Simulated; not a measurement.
# Ag4Co2InSb4, a composed functional: a self-consistent calculation at fixed positions

Program: an electronic-structure code (development build), plane waves with its own PAW datasets. The cell is a known structure type with other elements put in, at an estimated volume. It was generated, and needn't be a real material.

## Input

Lengths are in Å, energies in eV and positions fractional. Keys for the starting density, mixing and convergence are left out.

```yaml
crystal:
  lattice:
    - [0.0, 4.331783, 0.0]
    - [7.959618, -2.165892, 0.0]
    - [2.184743, 0.0, -6.916108]
  atoms:
    - { symbol: Ag, position: [0.34577, 0.69154, 0.94263] }
    - { symbol: Ag, position: [0.65423, 0.30846, 0.05737] }
    - { symbol: Ag, position: [0.5891, 0.1782, 0.62048] }
    - { symbol: Ag, position: [0.4109, 0.8218, 0.37952] }
    - { symbol: Co, position: [0.21787, 0.43574, 0.3752] }
    - { symbol: Co, position: [0.78213, 0.56426, 0.6248] }
    - { symbol: In, position: [0.0, 0.0, 0.0] }
    - { symbol: Sb, position: [0.06687, 0.13374, 0.34539] }
    - { symbol: Sb, position: [0.93313, 0.86626, 0.65461] }
    - { symbol: Sb, position: [0.21158, 0.42316, 0.71979] }
    - { symbol: Sb, position: [0.78842, 0.57684, 0.28021] }
kpoints:
  mp_grid: { grid: [4, 3, 3], shift: [0.0, 0.5, 0.0] }
magnetization:
  spin_polarized: false
scf:
  occupations: { method: fermi_dirac, width: 0.0187 }
  lower_state_search: "off"
hamiltonian:
  pseudopotentials: { kind: paw }
  xc: { exchange: pbe, correlation: pbe }
basis:
  ecutwfc: 420
```

## Result

- Free energy: -72147.1155 eV per cell, -6558.8287 eV per atom (its zero depends on the PAW datasets)
- Energy extrapolated to zero smearing: -72147.1111 eV per cell
- Valence electrons: 183
- k-points at the start of the run: 19
- Spin: not polarised

Electrons near each atom are the smooth valence density's integral over a sphere (radii in Å: Ag 1.40, Co 1.39, In 1.40, Sb 1.40). The spheres may overlap, only waves up to 11 Å⁻¹ are summed, and the values aren't ionic charges.

| Atom | Electrons |
|---|---|
| Ag 1 | 17.90 |
| Ag 2 | 17.90 |
| Ag 3 | 17.94 |
| Ag 4 | 17.94 |
| Co 5 | 16.89 |
| Co 6 | 16.89 |
| In 7 | 11.38 |
| Sb 8 | 13.23 |
| Sb 9 | 13.23 |
| Sb 10 | 13.24 |
| Sb 11 | 13.24 |

Long-wave Fourier components of the smooth valence density, as its integral over the cell times exp(-iG·r), in electrons:

| h k l | d, Å | Re | Im |
|---|---|---|---|
| 0 1 0 | 7.590 | -21.2 | 0.00 |
| 0 0 1 | 6.916 | -23.8 | 0.00 |
| 0 1 1 | 6.110 | 0.96 | 0.00 |
| 0 1 -1 | 4.484 | 6.73 | 0.00 |
| 1 0 0 | 4.165 | -2.09 | 0.00 |
| 1 -1 0 | 4.165 | -2.09 | 0.00 |
| 0 2 1 | 3.852 | -10.2 | 0.00 |
| 0 2 0 | 3.795 | -1.66 | 0.00 |
| 1 -1 -1 | 3.706 | -12.8 | 0.00 |
| 1 0 1 | 3.706 | -12.8 | 0.00 |
| 0 1 2 | 3.580 | -8.08 | 0.00 |
| 0 0 2 | 3.458 | 5.37 | 0.00 |
| 1 0 -1 | 3.445 | 4.50 | 0.00 |
| 1 -1 1 | 3.445 | 4.50 | 0.00 |

This state isn't known to be the ground state.
